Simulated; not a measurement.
# O8P2C2, PBE: a self-consistent calculation at fixed positions

Program: an electronic-structure code (development build), plane waves with its own PAW datasets. The cell is a crystal's, with a point defect. It was generated, and needn't be a real material.

## Input

Lengths are in Å, energies in eV and positions fractional. Keys for the starting density, mixing and convergence are left out.

```yaml
crystal:
  lattice:
    - [2.364711, 3.699328, 0.125388]
    - [2.531394, -3.811502, -0.135983]
    - [0.012729, -0.211305, -5.951503]
  atoms:
    - { symbol: O, position: [0.248142, 0.755043, 0.944956] }
    - { symbol: O, position: [0.761295, 0.248964, 0.456875] }
    - { symbol: P, position: [0.756064, 0.246861, 0.049379] }
    - { symbol: O, position: [0.240374, 0.754218, 0.549297] }
    - { symbol: C, position: [0.99735, 0.990132, 0.998092] }
    - { symbol: C, position: [0.998048, 0.002838, 0.497962] }
    - { symbol: O, position: [0.704849, 0.773028, 0.747371] }
    - { symbol: O, position: [0.281493, 0.224872, 0.253072] }
    - { symbol: O, position: [0.767865, 0.71165, 0.248424] }
    - { symbol: O, position: [0.218521, 0.286686, 0.74976] }
    - { symbol: P, position: [0.342697, 0.646679, 0.753526] }
    - { symbol: O, position: [0.643345, 0.352001, 0.253089] }
kpoints:
  mp_grid: { grid: [5, 4, 3], shift: [0.0, 0.5, 0.0] }
magnetization:
  spin_polarized: false
scf:
  occupations: { method: fermi_dirac }
  lower_state_search: "off"
hamiltonian:
  pseudopotentials: { kind: paw }
  xc: pbe
total_charge: 1
basis:
  ecutwfc: 420
```

## Result

- Free energy: -6527.6025 eV per cell, -543.9669 eV per atom (its zero depends on the PAW datasets)
- Energy extrapolated to zero smearing: -6527.5465 eV per cell
- Valence electrons: 65
- k-points at the start of the run: 30
- Spin: not polarised

Electrons near each atom are the smooth valence density's integral over a sphere (radii in Å: O 0.95, P 1.39, C 1.06). The spheres may overlap, only waves up to 11 Å⁻¹ are summed, and the values aren't ionic charges.

| Atom | Electrons |
|---|---|
| O 1 | 5.94 |
| O 2 | 5.58 |
| P 3 | 5.69 |
| O 4 | 5.97 |
| C 5 | 3.25 |
| C 6 | 3.04 |
| O 7 | 5.88 |
| O 8 | 5.56 |
| O 9 | 5.49 |
| O 10 | 5.81 |
| P 11 | 11.76 |
| O 12 | 6.16 |

Long-wave Fourier components of the smooth valence density, as its integral over the cell times exp(-iG·r), in electrons:

| h k l | d, Å | Re | Im |
|---|---|---|---|
| 0 0 1 | 5.941 | -2.13 | -0.55 |
| 0 1 0 | 4.183 | 0.46 | 1.07 |
| 1 0 0 | 4.014 | 0.89 | -1.05 |
| 1 -1 0 | 3.745 | 3.86 | -1.57 |
| 0 1 1 | 3.488 | -10.1 | 4.05 |
| 1 0 -1 | 3.383 | -10.3 | -3.89 |
| 0 1 -1 | 3.356 | 9.96 | 1.28 |
| 1 -1 -1 | 3.274 | 15.1 | 0.78 |
| 1 0 1 | 3.272 | 9.36 | -0.87 |
| 1 -1 1 | 3.073 | -9.11 | -0.89 |
| 0 0 2 | 2.970 | -6.92 | 1.77 |
| 0 1 2 | 2.470 | 8.18 | 4.10 |
| 1 1 0 | 2.446 | 4.73 | -0.69 |
| 1 0 -2 | 2.430 | 7.69 | -3.89 |

This state isn't known to be the ground state.
